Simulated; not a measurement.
# Tl2Pb3, LDA: a self-consistent calculation at fixed positions

Program: an electronic-structure code (development build), plane waves with its own PAW datasets. The cell is a known structure type with other elements put in, then strained and with its atoms displaced. It was generated, and needn't be a real material.

## Input

Lengths are in Å, energies in eV and positions fractional. Keys for the starting density, mixing and convergence are left out.

```yaml
crystal:
  lattice:
    - [4.250937, 0.156715, -0.107905]
    - [-1.98975, 3.708819, 0.07154]
    - [-2.330327, 1.231103, 10.345124]
  atoms:
    - { symbol: Tl, position: [0.367104, 0.558041, 0.183786] }
    - { symbol: Tl, position: [0.603482, 0.445021, 0.788736] }
    - { symbol: Pb, position: [0.983895, 0.964398, 0.982791] }
    - { symbol: Pb, position: [0.266616, 0.862914, 0.604762] }
    - { symbol: Pb, position: [0.702183, 0.181589, 0.403192] }
kpoints:
  mp_grid: { grid: [5, 5, 2], shift: [0.0, 0.0, 0.5] }
magnetization:
  spin_polarized: false
scf:
  occupations: { method: cold, width: 0.0135 }
  lower_state_search: "off"
hamiltonian:
  pseudopotentials: { kind: paw }
  xc: lda
basis:
  ecutwfc: 420
```

## Result

- Free energy: -57098.7751 eV per cell, -11419.7550 eV per atom (its zero depends on the PAW datasets)
- Energy extrapolated to zero smearing: -57098.7751 eV per cell
- Valence electrons: 68
- k-points at the start of the run: 25
- Spin: not polarised

Electrons near each atom are the smooth valence density's integral over a sphere (radii in Å: Tl 1.40, Pb 1.40). The spheres may overlap, only waves up to 11 Å⁻¹ are summed, and the values aren't ionic charges.

| Atom | Electrons |
|---|---|
| Tl 1 | 11.27 |
| Tl 2 | 11.32 |
| Pb 3 | 11.99 |
| Pb 4 | 12.05 |
| Pb 5 | 12.00 |

Long-wave Fourier components of the smooth valence density, as its integral over the cell times exp(-iG·r), in electrons:

| h k l | d, Å | Re | Im |
|---|---|---|---|
| 0 0 1 | 10.275 | -0.24 | 2.63 |
| 0 0 2 | 5.138 | 1.38 | -0.75 |
| 1 0 0 | 3.771 | -7.01 | -0.60 |
| 0 1 0 | 3.746 | 2.73 | 0.80 |
| 1 0 -1 | 3.740 | 8.31 | -0.94 |
| 0 1 1 | 3.681 | -7.64 | 5.70 |
| 1 -1 -1 | 3.583 | 6.38 | 0.28 |
| 1 -1 0 | 3.457 | 0.15 | -4.08 |
| 0 0 3 | 3.425 | 0.78 | -1.06 |
| 0 1 -1 | 3.377 | -0.41 | 1.77 |
| 1 0 1 | 3.369 | 7.13 | 0.23 |
| 1 -1 -2 | 3.314 | -5.00 | -1.46 |
| 1 0 -2 | 3.304 | 37.4 | -0.05 |
| 0 1 2 | 3.240 | 36.5 | 2.79 |

This state isn't known to be the ground state.
